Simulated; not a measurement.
# Ge2Nd2Co2, a composed functional: a self-consistent calculation at fixed positions

Program: an electronic-structure code (development build), plane waves with its own PAW datasets. The cell matches entry 1528195 of the Crystallography Open Database, at 1.006 times its volume per atom.

## Input

Lengths are in Å, energies in eV and positions fractional. Keys for the starting density, mixing and convergence are left out.

```yaml
crystal:
  lattice:
    - [4.14836221, 0.0, 0.0]
    - [0.0, 4.14836221, 0.0]
    - [0.0, 0.0, 6.79870474]
  atoms:
    - { symbol: Ge, position: [0.0, 0.5, 0.81] }
    - { symbol: Ge, position: [0.5, 0.0, 0.19] }
    - { symbol: Nd, position: [0.0, 0.5, 0.31] }
    - { symbol: Nd, position: [0.5, 0.0, 0.69] }
    - { symbol: Co, position: [0.0, 0.0, 0.0] }
    - { symbol: Co, position: [0.5, 0.5, 0.0] }
kpoints:
  mp_grid: { grid: [3, 3, 2], shift: [0, 0, 0] }
magnetization:
  spin_polarized: false
scf:
  occupations: { method: fermi_dirac }
hamiltonian:
  pseudopotentials: { kind: paw }
  xc: { preset: r2scan0, exx: 0.065 }
basis:
  ecutwfc: 500
```

## Result

The hybrid ran on the mesh above. Its free energy and density were then corrected to a 4×4×3 mesh, by adding the change that an r2SCAN run showed between the two meshes.

- Free energy: -33552.4039 eV per cell, -5592.0673 eV per atom (its zero depends on the PAW datasets)
- Valence electrons: 90
- Spin: not polarised

Electrons near each atom are the smooth valence density's integral over a sphere (radii in Å: Ge 1.40, Nd 1.40, Co 1.39). The spheres may overlap, only waves up to 11 Å⁻¹ are summed, and the values aren't ionic charges.

| Atom | Electrons |
|---|---|
| Ge 1 | 13.23 |
| Ge 2 | 13.23 |
| Nd 3 | 11.60 |
| Nd 4 | 11.60 |
| Co 5 | 16.88 |
| Co 6 | 16.88 |

Long-wave Fourier components of the smooth valence density, as its integral over the cell times exp(-iG·r), in electrons:

| h k l | d, Å | Re | Im |
|---|---|---|---|
| 0 0 1 | 6.799 | 32.8 | 0.00 |
| 0 1 1 | 3.541 | 0.01 | -5.09 |
| 0 1 -1 | 3.541 | 0.01 | 5.09 |
| 1 0 1 | 3.541 | 0.01 | 5.09 |
| 1 0 -1 | 3.541 | 0.01 | -5.09 |
| 0 0 2 | 3.399 | 0.31 | 0.00 |
| 1 1 0 | 2.933 | -6.73 | 0.00 |
| 1 -1 0 | 2.933 | -6.73 | 0.02 |
| 1 1 1 | 2.693 | 21.4 | 0.00 |
| 1 1 -1 | 2.693 | 21.4 | 0.00 |
| 1 -1 1 | 2.693 | 21.4 | -0.02 |
| 1 -1 -1 | 2.693 | 21.4 | -0.02 |
| 0 1 2 | 2.629 | -0.05 | -19.5 |
| 0 1 -2 | 2.629 | -0.04 | 19.5 |

This state isn't known to be the ground state.
